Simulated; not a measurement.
# Ga3Sn, PBE: a self-consistent calculation at fixed positions

Program: an electronic-structure code (development build), plane waves with its own PAW datasets. The cell is a crystal's, with a point defect. It was generated, and needn't be a real material.

## Input

Lengths are in Å, energies in eV and positions fractional. Keys for the starting density, mixing and convergence are left out.

```yaml
crystal:
  lattice:
    - [2.234025, 3.981257, 0.108754]
    - [2.403254, -4.081168, -0.113339]
    - [0.004586, -0.131151, -4.920419]
  atoms:
    - { symbol: Ga, position: [0.180706, 0.929069, 0.01047] }
    - { symbol: Sn, position: [0.409036, 0.615404, 0.482916] }
    - { symbol: Ga, position: [0.777162, 0.142091, 0.084277] }
    - { symbol: Ga, position: [0.639932, 0.314719, 0.605025] }
kpoints:
  mp_grid: { grid: [5, 5, 4], shift: [0.5, 0.5, 0.0] }
magnetization:
  spin_polarized: false
scf:
  occupations: { method: fermi_dirac, width: 0.1007 }
  lower_state_search: "off"
hamiltonian:
  pseudopotentials: { kind: paw }
  xc: pbe
basis:
  ecutwfc: 420
```

## Result

- Free energy: -17371.4189 eV per cell, -4342.8547 eV per atom (its zero depends on the PAW datasets)
- Energy extrapolated to zero smearing: -17371.3859 eV per cell
- Valence electrons: 53
- k-points at the start of the run: 51
- Spin: not polarised

Electrons near each atom are the smooth valence density's integral over a sphere (radii in Å: Ga 1.40, Sn 1.40). The spheres may overlap, only waves up to 11 Å⁻¹ are summed, and the values aren't ionic charges.

| Atom | Electrons |
|---|---|
| Ga 1 | 11.88 |
| Sn 2 | 12.38 |
| Ga 3 | 12.02 |
| Ga 4 | 12.23 |

Long-wave Fourier components of the smooth valence density, as its integral over the cell times exp(-iG·r), in electrons:

| h k l | d, Å | Re | Im |
|---|---|---|---|
| 0 0 1 | 4.915 | 0.84 | -0.71 |
| 0 1 0 | 4.092 | 4.25 | -6.52 |
| 1 -1 0 | 4.024 | -8.97 | -2.16 |
| 1 0 0 | 3.944 | -8.82 | 3.41 |
| 1 -1 -1 | 3.200 | -13.3 | -5.14 |
| 0 1 1 | 3.188 | 25.3 | -6.23 |
| 1 0 -1 | 3.116 | 17.7 | 2.31 |
| 0 1 -1 | 3.103 | 20.0 | 3.98 |
| 1 0 1 | 3.037 | 15.8 | -5.47 |
| 1 -1 1 | 3.034 | 4.45 | -4.34 |
| 0 0 2 | 2.458 | 20.5 | -14.4 |
| 1 -2 0 | 2.366 | -0.70 | -13.6 |
| 1 1 0 | 2.317 | 26.3 | 0.07 |
| 2 -1 0 | 2.280 | -4.12 | -11.2 |

This state isn't known to be the ground state.
